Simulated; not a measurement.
# Nb, PBE: a self-consistent calculation at fixed positions

Program: an electronic-structure code (development build), plane waves with its own PAW datasets. The cell matches entry 1539041 of the Crystallography Open Database, at 1.062 times its volume per atom.

## Input

Lengths are in Å, energies in eV and positions fractional. Keys for the starting density, mixing and convergence are left out.

```yaml
crystal:
  lattice:
    - [-1.686836, 1.686836, 1.686836]
    - [1.686836, -1.686836, 1.686836]
    - [1.686836, 1.686836, -1.686836]
  atoms:
    - { symbol: Nb, position: [0.0, 0.0, 0.0] }
kpoints:
  mp_grid: { grid: [7, 7, 7], shift: [0.0, 0.0, 0.0] }
magnetization:
  spin_polarized: false
scf:
  occupations: { method: fermi_dirac }
  lower_state_search: "off"
hamiltonian:
  pseudopotentials: { kind: paw }
  xc: pbe
basis:
  ecutwfc: 420
```

## Result

- Free energy: -4552.2734 eV per cell, -4552.2734 eV per atom (its zero depends on the PAW datasets)
- Energy extrapolated to zero smearing: -4552.2399 eV per cell
- Valence electrons: 13
- k-points at the start of the run: 20
- Spin: not polarised

Electrons near each atom are the smooth valence density's integral over a sphere (radii in Å: Nb 1.40). The spheres may overlap, only waves up to 11 Å⁻¹ are summed, and the values aren't ionic charges.

| Atom | Electrons |
|---|---|
| Nb 1 | 11.36 |

Long-wave Fourier components of the smooth valence density, as its integral over the cell times exp(-iG·r), in electrons:

| h k l | d, Å | Re | Im |
|---|---|---|---|
| 0 0 1 | 2.385 | 4.98 | 0.00 |
| 0 1 0 | 2.385 | 4.98 | 0.00 |
| 0 1 -1 | 2.385 | 4.98 | 0.00 |
| 1 0 0 | 2.385 | 4.98 | 0.00 |
| 1 0 -1 | 2.385 | 4.98 | 0.00 |
| 1 -1 0 | 2.385 | 4.98 | 0.00 |
| 1 1 -1 | 1.687 | 2.55 | 0.00 |
| 1 -1 1 | 1.687 | 2.55 | 0.00 |
| 1 -1 -1 | 1.687 | 2.55 | 0.00 |
| 1 0 1 | 1.377 | 1.33 | 0.00 |
| 0 1 1 | 1.377 | 1.33 | 0.00 |
| 0 1 -2 | 1.377 | 1.33 | 0.00 |
| 0 2 -1 | 1.377 | 1.33 | 0.00 |
| 1 0 -2 | 1.377 | 1.33 | 0.00 |

This state isn't known to be the ground state.
